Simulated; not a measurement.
# NaW2H, r2SCANh: a self-consistent calculation at fixed positions

Program: an electronic-structure code (development build), plane waves with its own PAW datasets. The cell is a known structure type with other elements put in, at an estimated volume. It was generated, and needn't be a real material.

## Input

Lengths are in Å, energies in eV and positions fractional. Keys for the starting density, mixing and convergence are left out.

```yaml
crystal:
  lattice:
    - [0.0, -1.99312959, 3.17535546]
    - [1.27394715, -1.53284867, -3.17535546]
    - [5.51649421, 0.0, 0.0]
  atoms:
    - { symbol: Na, position: [0.0, 0.0, 0.0], spin: 0.0 }
    - { symbol: W, position: [0.5833, 0.1666, 0.2501], spin: 1.0 }
    - { symbol: W, position: [0.4167, 0.8334, 0.7499], spin: -1.0 }
    - { symbol: H, position: [0.5, 0.0, 0.5], spin: 0.0 }
kpoints:
  mp_grid: { grid: [6, 6, 4], shift: [0, 0, 0] }
magnetization:
  spin_polarized: true
scf:
  occupations: { method: fermi_dirac, width: 0.0983 }
hamiltonian:
  pseudopotentials: { kind: paw }
  xc: r2scanh
basis:
  ecutwfc: 500
```

## Result

- Free energy: -22279.3476 eV per cell, -5569.8369 eV per atom (its zero depends on the PAW datasets)
- Energy extrapolated to zero smearing: -22279.3260 eV per cell
- Valence electrons: 38
- k-points at the start of the run: 47
- Spin: collinear
- Total spin moment of the cell: about -1.2 μB

Electrons near each atom are the smooth valence density's integral over a sphere (radii in Å: Na 1.40, W 1.40, H 0.66). The spheres may overlap, only waves up to 11 Å⁻¹ are summed, and the values aren't ionic charges. The spin moments are the program's own, from other spheres that don't overlap.

| Atom | Electrons | Spin moment, μB |
|---|---|---|
| Na 1 | 9.33 | -0.05 |
| W 2 | 12.72 | 0.06 |
| W 3 | 12.74 | -0.18 |
| H 4 | 1.66 | 0.00 |

Long-wave Fourier components of the smooth valence density, as its integral over the cell times exp(-iG·r), in electrons:

| h k l | d, Å | Re | Im |
|---|---|---|---|
| 0 0 1 | 5.074 | 6.90 | -0.03 |
| 0 1 1 | 3.175 | -7.44 | -0.01 |
| 1 0 0 | 3.175 | -7.45 | 0.01 |
| 1 -1 0 | 3.175 | -7.45 | -0.01 |
| 0 1 0 | 2.986 | 14.5 | 0.04 |
| 1 0 1 | 2.986 | 14.5 | -0.04 |
| 1 -1 -1 | 2.986 | 14.5 | 0.04 |
| 0 0 2 | 2.537 | -4.75 | 0.00 |
| 1 -1 1 | 2.470 | 1.14 | -0.03 |
| 0 1 2 | 2.470 | 1.15 | -0.04 |
| 1 0 -1 | 2.470 | 1.14 | 0.03 |
| 0 1 -1 | 2.221 | 13.3 | 0.00 |
| 1 0 2 | 2.221 | 13.3 | 0.00 |
| 1 -1 -2 | 2.221 | 13.3 | 0.00 |

This state isn't known to be the ground state.
